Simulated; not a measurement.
# I2Eu2O8, a composed functional: a self-consistent calculation at fixed positions

Program: an electronic-structure code (development build), plane waves with its own PAW datasets. The cell is a known structure type with other elements put in, at an estimated volume. It was generated, and needn't be a real material.

## Input

Lengths are in Å, energies in eV and positions fractional. Keys for the starting density, mixing and convergence are left out.

```yaml
crystal:
  lattice:
    - [6.023241, 0.0, 0.0]
    - [0.0, 6.197448, 0.0]
    - [-0.651706, 0.0, 5.773658]
  atoms:
    - { symbol: I, position: [0.25, 0.3049, 0.0] }
    - { symbol: I, position: [0.75, 0.6951, 0.0] }
    - { symbol: Eu, position: [0.25, 0.7662, 0.5] }
    - { symbol: Eu, position: [0.75, 0.2338, 0.5] }
    - { symbol: O, position: [0.4947, 0.4351, 0.2692] }
    - { symbol: O, position: [0.0053, 0.4351, 0.7308] }
    - { symbol: O, position: [0.5053, 0.5649, 0.7308] }
    - { symbol: O, position: [0.9947, 0.5649, 0.2692] }
    - { symbol: O, position: [0.0981, 0.0832, 0.2507] }
    - { symbol: O, position: [0.4019, 0.0832, 0.7493] }
    - { symbol: O, position: [0.9019, 0.9168, 0.7493] }
    - { symbol: O, position: [0.5981, 0.9168, 0.2507] }
kpoints:
  mp_grid: { grid: [3, 3, 3], shift: [0.0, 0.0, 0.5] }
magnetization:
  spin_polarized: false
scf:
  occupations: { method: gaussian, width: 0.0309 }
  lower_state_search: standard
hamiltonian:
  pseudopotentials: { kind: paw }
  xc: { exchange: r2scan, correlation: pbe }
basis:
  ecutwfc: 500
```

## Result

- Free energy: -37138.5041 eV per cell, -3094.8753 eV per atom (its zero depends on the PAW datasets)
- Energy extrapolated to zero smearing: -37138.5041 eV per cell
- Valence electrons: 116
- k-points at the start of the run: 10
- Spin: not polarised

Electrons near each atom are the smooth valence density's integral over a sphere (radii in Å: I 1.40, Eu 1.40, O 0.95). The spheres may overlap, only waves up to 11 Å⁻¹ are summed, and the values aren't ionic charges.

| Atom | Electrons |
|---|---|
| I 1 | 14.60 |
| I 2 | 14.60 |
| Eu 3 | 14.46 |
| Eu 4 | 14.46 |
| O 5 | 5.58 |
| O 6 | 5.58 |
| O 7 | 5.58 |
| O 8 | 5.58 |
| O 9 | 5.48 |
| O 10 | 5.48 |
| O 11 | 5.48 |
| O 12 | 5.48 |

Long-wave Fourier components of the smooth valence density, as its integral over the cell times exp(-iG·r), in electrons:

| h k l | d, Å | Re | Im |
|---|---|---|---|
| 0 1 0 | 6.197 | -7.95 | 0.00 |
| 0 0 1 | 5.774 | -2.43 | 0.00 |
| 1 1 0 | 4.305 | -5.64 | 0.00 |
| 1 -1 0 | 4.305 | 5.64 | 0.00 |
| 0 1 1 | 4.224 | -8.40 | 0.00 |
| 0 1 -1 | 4.224 | -8.40 | 0.00 |
| 1 1 -1 | 3.593 | -42.3 | 0.00 |
| 1 -1 -1 | 3.593 | 42.3 | 0.00 |
| 1 1 1 | 3.325 | -40.5 | 0.00 |
| 1 -1 1 | 3.325 | 40.5 | 0.00 |
| 0 2 0 | 3.099 | -12.8 | 0.00 |
| 2 0 0 | 2.993 | -14.7 | 0.00 |
| 0 0 2 | 2.887 | 2.82 | 0.00 |
| 2 0 -1 | 2.788 | 12.5 | 0.00 |

This state isn't known to be the ground state.
